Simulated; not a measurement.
# Li2Br2B2O6, r2SCAN: a self-consistent calculation at fixed positions

Program: an electronic-structure code (development build), plane waves with its own PAW datasets. The cell is a known structure type with other elements put in, at an estimated volume. It was generated, and needn't be a real material.

## Input

Lengths are in Å, energies in eV and positions fractional. Keys for the starting density, mixing and convergence are left out.

```yaml
crystal:
  lattice:
    - [5.289141, 0.0, 0.0]
    - [2.595852, 4.686893, 0.0]
    - [2.081322, 1.705582, 6.178348]
  atoms:
    - { symbol: Li, position: [0.7419, 0.1288, 0.1632] }
    - { symbol: Li, position: [0.2581, 0.8712, 0.8368] }
    - { symbol: Br, position: [0.3572, 0.7275, 0.3424] }
    - { symbol: Br, position: [0.6428, 0.2725, 0.6576] }
    - { symbol: B, position: [0.0705, 0.403, 0.2692] }
    - { symbol: B, position: [0.9295, 0.597, 0.7308] }
    - { symbol: O, position: [0.1246, 0.688, 0.20826] }
    - { symbol: O, position: [0.8754, 0.312, 0.79174] }
    - { symbol: O, position: [0.3294, 0.0983, 0.2598] }
    - { symbol: O, position: [0.6706, 0.9017, 0.7402] }
    - { symbol: O, position: [0.2565, 0.5768, 0.66029] }
    - { symbol: O, position: [0.7435, 0.4232, 0.33971] }
kpoints:
  mp_grid: { grid: [4, 4, 3], shift: [0.5, 0.0, 0.5] }
magnetization:
  spin_polarized: false
scf:
  occupations: { method: fermi_dirac }
  lower_state_search: "off"
hamiltonian:
  pseudopotentials: { kind: paw }
  xc: r2scan
basis:
  ecutwfc: 500
```

## Result

- Free energy: -9703.1869 eV per cell, -808.5989 eV per atom (its zero depends on the PAW datasets)
- Energy extrapolated to zero smearing: -9703.0749 eV per cell
- Valence electrons: 62
- k-points at the start of the run: 24
- Spin: not polarised

Electrons near each atom are the smooth valence density's integral over a sphere (radii in Å: Li 1.40, Br 1.40, B 1.15, O 0.95). The spheres may overlap, only waves up to 11 Å⁻¹ are summed, and the values aren't ionic charges.

| Atom | Electrons |
|---|---|
| Li 1 | 2.59 |
| Li 2 | 2.59 |
| Br 3 | 7.23 |
| Br 4 | 7.23 |
| B 5 | 3.37 |
| B 6 | 3.37 |
| O 7 | 5.76 |
| O 8 | 5.76 |
| O 9 | 5.79 |
| O 10 | 5.79 |
| O 11 | 5.80 |
| O 12 | 5.80 |

Long-wave Fourier components of the smooth valence density, as its integral over the cell times exp(-iG·r), in electrons:

| h k l | d, Å | Re | Im |
|---|---|---|---|
| 0 0 1 | 6.178 | -7.68 | 0.00 |
| 1 0 0 | 4.568 | -0.42 | 0.00 |
| 0 1 0 | 4.518 | -6.03 | 0.00 |
| 1 1 1 | 4.377 | -8.00 | 0.00 |
| 0 1 1 | 4.221 | 7.41 | 0.00 |
| 1 1 0 | 4.213 | 6.47 | 0.00 |
| 1 0 1 | 3.989 | -5.73 | 0.00 |
| 1 0 -1 | 3.422 | 13.0 | 0.00 |
| 0 1 -1 | 3.257 | 4.28 | 0.00 |
| 1 1 2 | 3.155 | 19.5 | 0.00 |
| 0 0 2 | 3.089 | -26.9 | 0.00 |
| 1 1 -1 | 2.977 | 0.77 | 0.00 |
| 0 1 2 | 2.941 | 1.86 | 0.00 |
| 1 0 2 | 2.772 | -4.68 | 0.00 |

This state isn't known to be the ground state.
